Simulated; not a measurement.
# SbBO4, LDA with spin-orbit coupling: a self-consistent calculation at fixed positions

Program: an electronic-structure code (development build), plane waves with its own PAW datasets. The cell is a known structure type with other elements put in, then strained and with its atoms displaced. It was generated, and needn't be a real material.

## Input

Lengths are in Å, energies in eV and positions fractional. Keys for the starting density, mixing and convergence are left out.

```yaml
crystal:
  lattice:
    - [0.010431, 4.601897, -0.117196]
    - [4.657571, 0.010431, -0.021493]
    - [2.350384, 2.395494, -3.682143]
  atoms:
    - { symbol: Sb, position: [0.997992, 0.997033, 0.996149] }
    - { symbol: B, position: [0.745776, 0.249668, 0.491188] }
    - { symbol: O, position: [0.40631, 0.297854, 0.70517] }
    - { symbol: O, position: [0.709313, 0.129285, 0.271458] }
    - { symbol: O, position: [0.888658, 0.982614, 0.705942] }
    - { symbol: O, position: [0.015036, 0.600404, 0.282574] }
kpoints:
  mp_grid: { grid: [5, 5, 5], shift: [0.0, 0.0, 0.5] }
magnetization:
  noncollinear: true
  spin_orbit: true
scf:
  occupations: { method: fermi_dirac }
hamiltonian:
  pseudopotentials: { kind: paw_fr }
  xc: lda
basis:
  ecutwfc: 420
```

## Result

- Free energy: -8706.6379 eV per cell, -1451.1063 eV per atom (its zero depends on the PAW datasets)
- Energy extrapolated to zero smearing: -8706.6379 eV per cell
- Valence electrons: 42
- k-points at the start of the run: 63
- Spin: spinor wavefunctions, with every site's spin moment under 0.01 μB

Electrons near each atom are the smooth valence density's integral over a sphere (radii in Å: Sb 1.40, B 1.15, O 0.95). The spheres may overlap, only waves up to 11 Å⁻¹ are summed, and the values aren't ionic charges.

| Atom | Electrons |
|---|---|
| Sb 1 | 15.42 |
| B 2 | 4.27 |
| O 3 | 5.98 |
| O 4 | 5.93 |
| O 5 | 5.84 |
| O 6 | 5.90 |

Long-wave Fourier components of the smooth valence density, as its integral over the cell times exp(-iG·r), in electrons:

| h k l | d, Å | Re | Im |
|---|---|---|---|
| 1 0 1 | 3.969 | 13.7 | -5.91 |
| 0 1 1 | 3.930 | 13.0 | 7.10 |
| 0 1 0 | 3.898 | 13.2 | -6.35 |
| 1 0 0 | 3.793 | 13.5 | 6.47 |
| 0 0 1 | 3.609 | 4.04 | -0.07 |
| 1 1 1 | 3.279 | 7.35 | -0.14 |
| 1 -1 0 | 3.265 | 7.47 | -0.60 |
| 1 1 2 | 2.479 | 9.09 | -11.9 |
| 1 -1 1 | 2.457 | 7.75 | 13.1 |
| 1 -1 -1 | 2.387 | 7.12 | -12.3 |
| 1 1 0 | 2.378 | 8.52 | 12.3 |
| 0 2 1 | 2.329 | -2.35 | 0.50 |
| 2 0 1 | 2.299 | -2.20 | 0.49 |
| 1 0 2 | 2.177 | 3.75 | -1.02 |

This state isn't known to be the ground state.
